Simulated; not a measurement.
# Mn4Pu2, PBE +U: a self-consistent calculation at fixed positions

Program: an electronic-structure code (development build), plane waves with its own PAW datasets. The cell matches entry 1522811 of the Crystallography Open Database, at 1.039 times its volume per atom.

## Input

Lengths are in Å, energies in eV and positions fractional. Keys for the starting density, mixing and convergence are left out.

```yaml
crystal:
  lattice:
    - [0.0, 3.69155898, 3.69155898]
    - [3.69155898, 0.0, 3.69155898]
    - [3.69155898, 3.69155898, 0.0]
  atoms:
    - { symbol: Mn, position: [0.625, 0.625, 0.625], spin: 4.5 }
    - { symbol: Mn, position: [0.125, 0.625, 0.625], spin: 4.5 }
    - { symbol: Mn, position: [0.625, 0.625, 0.125], spin: 4.5 }
    - { symbol: Mn, position: [0.625, 0.125, 0.625], spin: 4.5 }
    - { symbol: Pu, position: [0.0, 0.0, 0.0], spin: 5.0 }
    - { symbol: Pu, position: [0.25, 0.25, 0.25], spin: 5.0 }
kpoints:
  mp_grid: { grid: [4, 4, 4], shift: [0.0, 0.0, 0.0] }
magnetization:
  spin_polarized: true
scf:
  occupations: { method: fermi_dirac }
hamiltonian:
  pseudopotentials: { kind: paw }
  xc: pbe
  hubbard:
    projectors: all-electron-ortho-atomic
    sites:
      - { species: Mn, l: d, u_eff: 4.98 }
      - { species: Pu, l: f, u_eff: 4.07 }
basis:
  ecutwfc: 420
```

## Result

- Free energy: -45724.2251 eV per cell, -7620.7042 eV per atom (its zero depends on the PAW datasets)
- Energy extrapolated to zero smearing: -45724.1473 eV per cell
- Valence electrons: 92
- k-points at the start of the run: 36 (the crystal's symmetry wasn't imposed)
- Spin: collinear
- Total spin moment of the cell: about 3.3 μB

Electrons near each atom are the smooth valence density's integral over a sphere (radii in Å: Mn 1.40, Pu 1.40). The spheres may overlap, only waves up to 11 Å⁻¹ are summed, and the values aren't ionic charges. The spin moments are the program's own, from other spheres that don't overlap.

| Atom | Electrons | Spin moment, μB |
|---|---|---|
| Mn 1 | 14.54 | -3.96 |
| Mn 2 | 14.54 | -3.96 |
| Mn 3 | 14.55 | -3.96 |
| Mn 4 | 14.54 | 4.08 |
| Pu 5 | 13.54 | 5.11 |
| Pu 6 | 13.53 | 5.11 |

Long-wave Fourier components of the smooth valence density, as the integral over the cell of the density times exp(-iG·r), in electrons:

| h k l | d, Å | Re | Im |
|---|---|---|---|
| 0 0 1 | 4.263 | -6.67 | 6.68 |
| 0 1 0 | 4.263 | -6.72 | 6.73 |
| 1 0 0 | 4.263 | -6.68 | 6.67 |
| 1 1 1 | 4.263 | -6.68 | -6.67 |
| 0 1 1 | 3.692 | -0.01 | -0.03 |
| 1 0 1 | 3.692 | 0.00 | 0.03 |
| 1 1 0 | 3.692 | 0.00 | -0.03 |
| 0 1 -1 | 2.610 | 12.1 | 0.00 |
| 1 0 -1 | 2.610 | 12.1 | -0.02 |
| 1 1 2 | 2.610 | 12.1 | 0.02 |
| 1 2 1 | 2.610 | 12.1 | 0.00 |
| 1 -1 0 | 2.610 | 12.1 | 0.00 |
| 2 1 1 | 2.610 | 12.1 | 0.00 |
| 0 1 2 | 2.226 | 16.1 | 16.2 |

A later search on this cell and these settings reached a lower state, so the state above isn't the ground state. An open f shell has many self-consistent states, and a run often ends in a higher one.
